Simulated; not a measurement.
# Ir4Ge4Lu4, r2SCAN: a self-consistent calculation at fixed positions

Program: an electronic-structure code (development build), plane waves with its own PAW datasets. The cell is a known structure type with other elements put in, then strained and with its atoms displaced. It was generated, and needn't be a real material.

## Input

Lengths are in Å, energies in eV and positions fractional. Keys for the starting density, mixing and convergence are left out.

```yaml
crystal:
  lattice:
    - [7.078898, -0.045971, -0.023657]
    - [-0.028495, 4.399848, -0.007445]
    - [-0.025152, -0.012769, 7.516526]
  atoms:
    - { symbol: Ir, position: [0.144236, 0.256886, 0.566023] }
    - { symbol: Ir, position: [0.327784, 0.853662, 0.073795] }
    - { symbol: Ir, position: [0.664827, 0.294619, 0.925615] }
    - { symbol: Ir, position: [0.860101, 0.757065, 0.431997] }
    - { symbol: Ge, position: [0.826955, 0.287555, 0.614624] }
    - { symbol: Ge, position: [0.687835, 0.775438, 0.07362] }
    - { symbol: Ge, position: [0.286125, 0.273241, 0.910592] }
    - { symbol: Ge, position: [0.238426, 0.716348, 0.40055] }
    - { symbol: Lu, position: [0.456594, 0.269803, 0.260366] }
    - { symbol: Lu, position: [0.996469, 0.732545, 0.812851] }
    - { symbol: Lu, position: [0.004581, 0.216334, 0.171783] }
    - { symbol: Lu, position: [0.496906, 0.675555, 0.689291] }
kpoints:
  mp_grid: { grid: [3, 4, 3], shift: [0.0, 0.5, 0.0] }
magnetization:
  spin_polarized: false
scf:
  occupations: { method: gaussian, width: 0.0181 }
  lower_state_search: "off"
hamiltonian:
  pseudopotentials: { kind: paw }
  xc: r2scan
basis:
  ecutwfc: 500
```

## Result

- Free energy: -123989.2867 eV per cell, -10332.4406 eV per atom (its zero depends on the PAW datasets)
- Energy extrapolated to zero smearing: -123989.2864 eV per cell
- Valence electrons: 224
- k-points at the start of the run: 18
- Spin: not polarised

Electrons near each atom are the smooth valence density's integral over a sphere (radii in Å: Ir 1.40, Ge 1.40, Lu 1.40). The spheres may overlap, only waves up to 11 Å⁻¹ are summed, and the values aren't ionic charges.

| Atom | Electrons |
|---|---|
| Ir 1 | 16.09 |
| Ir 2 | 16.38 |
| Ir 3 | 16.17 |
| Ir 4 | 15.89 |
| Ge 5 | 13.42 |
| Ge 6 | 13.27 |
| Ge 7 | 13.46 |
| Ge 8 | 13.23 |
| Lu 9 | 23.12 |
| Lu 10 | 22.90 |
| Lu 11 | 22.87 |
| Lu 12 | 22.84 |

Long-wave Fourier components of the smooth valence density, as its integral over the cell times exp(-iG·r), in electrons:

| h k l | d, Å | Re | Im |
|---|---|---|---|
| 0 0 1 | 7.516 | 11.4 | 1.28 |
| 1 0 0 | 7.078 | 4.20 | -9.47 |
| 1 0 -1 | 5.170 | -0.87 | -2.81 |
| 1 0 1 | 5.136 | -23.4 | 7.10 |
| 0 1 0 | 4.400 | -10.3 | -3.87 |
| 0 1 -1 | 3.803 | 38.3 | 9.88 |
| 0 1 1 | 3.791 | -14.2 | -27.2 |
| 1 -1 0 | 3.759 | 16.2 | -2.20 |
| 0 0 2 | 3.758 | -10.9 | -12.3 |
| 1 1 0 | 3.715 | 2.98 | -7.29 |
| 2 0 0 | 3.539 | 21.6 | 14.2 |
| 1 -1 -1 | 3.362 | -1.51 | -9.18 |
| 1 -1 1 | 3.361 | -2.46 | -14.9 |
| 1 1 -1 | 3.339 | -7.28 | -6.98 |

This state isn't known to be the ground state.
